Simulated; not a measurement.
# WC, a composed functional: a self-consistent calculation at fixed positions

Program: an electronic-structure code (development build), plane waves with its own PAW datasets. The cell matches entry 2100648 of the Crystallography Open Database, at 0.970 times its volume per atom.

## Input

Lengths are in Å, energies in eV and positions fractional. Keys for the starting density, mixing and convergence are left out.

```yaml
crystal:
  lattice:
    - [2.86112575, 0.0, 0.0]
    - [-1.43056287, 2.4778042, 0.0]
    - [0.0, 0.0, 2.79301313]
  atoms:
    - { symbol: W, position: [0.0, 0.0, 0.0], spin: 1.0 }
    - { symbol: C, position: [0.6667, 0.3333, 0.5] }
kpoints:
  mp_grid: { grid: [4, 4, 4], shift: [0, 0, 0] }
magnetization:
  spin_polarized: true
scf:
  occupations: { method: fermi_dirac }
hamiltonian:
  pseudopotentials: { kind: paw }
  xc: { preset: r2scan0, exx: 0.066 }
basis:
  ecutwfc: 500
```

## Result

The hybrid ran on the mesh above. Its free energy and density were then corrected to a 7×7×6 mesh, by adding the change that an r2SCAN run showed between the two meshes.

- Free energy: -10648.1383 eV per cell, -5324.0692 eV per atom (its zero depends on the PAW datasets)
- Valence electrons: 18
- k-points at the start of the run: 21
- Spin: collinear, with every site's spin moment under 0.01 μB

Electrons near each atom are the smooth valence density's integral over a sphere (radii in Å: W 1.40, C 1.06). The spheres may overlap, only waves up to 11 Å⁻¹ are summed, and the values aren't ionic charges.

| Atom | Electrons |
|---|---|
| W 1 | 13.18 |
| C 2 | 4.23 |

Long-wave Fourier components of the smooth valence density, as its integral over the cell times exp(-iG·r), in electrons:

| h k l | d, Å | Re | Im |
|---|---|---|---|
| 0 0 1 | 2.793 | 4.53 | 0.00 |
| 1 -1 0 | 2.478 | 4.74 | -1.60 |
| 0 1 0 | 2.478 | 4.74 | -1.60 |
| 1 0 0 | 2.478 | 4.74 | 1.60 |
| 1 -1 1 | 1.853 | 3.77 | 0.90 |
| 1 -1 -1 | 1.853 | 3.77 | 0.90 |
| 0 1 1 | 1.853 | 3.78 | 0.90 |
| 0 1 -1 | 1.853 | 3.78 | 0.90 |
| 1 0 1 | 1.853 | 3.78 | -0.90 |
| 1 0 -1 | 1.853 | 3.78 | -0.90 |
| 1 -2 0 | 1.431 | 1.93 | 0.00 |
| 2 -1 0 | 1.431 | 1.93 | 0.00 |
| 1 1 0 | 1.431 | 1.93 | 0.00 |
| 0 0 2 | 1.397 | 1.74 | 0.00 |

This state isn't known to be the ground state.
